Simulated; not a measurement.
# CNH5, r2SCAN50: a self-consistent calculation at fixed positions

Program: an electronic-structure code (development build), plane waves with its own PAW datasets. The system is an isolated atom, molecule or cluster in a periodic box.

## Input

Lengths are in Å, energies in eV and positions fractional. Keys for the starting density, mixing and convergence are left out.

```yaml
crystal:
  lattice:
    - [9.1251, 0.0, 0.0]
    - [0.0, 8.658355, 0.0]
    - [0.0, 0.0, 9.635488]
  atoms:
    - { symbol: C, position: [0.502995161, 0.486123699, 0.571605868] }
    - { symbol: "N", position: [0.512363328, 0.427188891, 0.422886878] }
    - { symbol: H, position: [0.383982603, 0.49725962, 0.595162483] }
    - { symbol: H, position: [0.549283348, 0.404681878, 0.636356799] }
    - { symbol: H, position: [0.55128631, 0.595318122, 0.573380831] }
    - { symbol: H, position: [0.483105796, 0.518231083, 0.363643201] }
    - { symbol: H, position: [0.616017397, 0.411631542, 0.406279129] }
kpoints:
  mp_grid: { grid: [1, 1, 1], shift: [0, 0, 0] }
magnetization:
  spin_polarized: false
scf:
  occupations: { method: gaussian, width: 0.0142 }
hamiltonian:
  pseudopotentials: { kind: paw }
  xc: r2scan50
basis:
  ecutwfc: 500
```

## Result

- Free energy: -716.4411 eV per cell, -102.3487 eV per atom (its zero depends on the PAW datasets)
- Valence electrons: 14
- k-points at the start of the run: 1
- Spin: not polarised

Electrons near each atom are the smooth valence density's integral over a sphere (radii in Å: C 1.06, N 1.02, H 0.66). The spheres may overlap, only waves up to 11 Å⁻¹ are summed, and the values aren't ionic charges.

| Atom | Electrons |
|---|---|
| C 1 | 4.70 |
| N 2 | 5.49 |
| H 3 | 0.86 |
| H 4 | 0.96 |
| H 5 | 0.96 |
| H 6 | 0.99 |
| H 7 | 1.08 |

Long-wave Fourier components of the smooth valence density, as its integral over the cell times exp(-iG·r), in electrons:

| h k l | d, Å | Re | Im |
|---|---|---|---|
| 0 0 1 | 9.636 | -11.4 | -0.20 |
| 1 0 0 | 9.125 | -12.8 | 0.82 |
| 0 1 0 | 8.658 | -12.2 | -2.99 |
| 1 0 1 | 6.625 | 10.8 | -0.41 |
| 1 0 -1 | 6.625 | 10.1 | -0.94 |
| 0 1 1 | 6.440 | 8.98 | 2.44 |
| 0 1 -1 | 6.440 | 10.9 | 2.36 |
| 1 1 0 | 6.281 | 11.5 | 2.13 |
| 1 -1 0 | 6.281 | 10.8 | -3.35 |
| 1 1 1 | 5.262 | -8.84 | -1.98 |
| 1 1 -1 | 5.262 | -9.90 | -1.43 |
| 1 -1 1 | 5.262 | -10.0 | 2.75 |
| 1 -1 -1 | 5.262 | -7.62 | 2.68 |
| 0 0 2 | 4.818 | 5.38 | 0.37 |

This state isn't known to be the ground state.
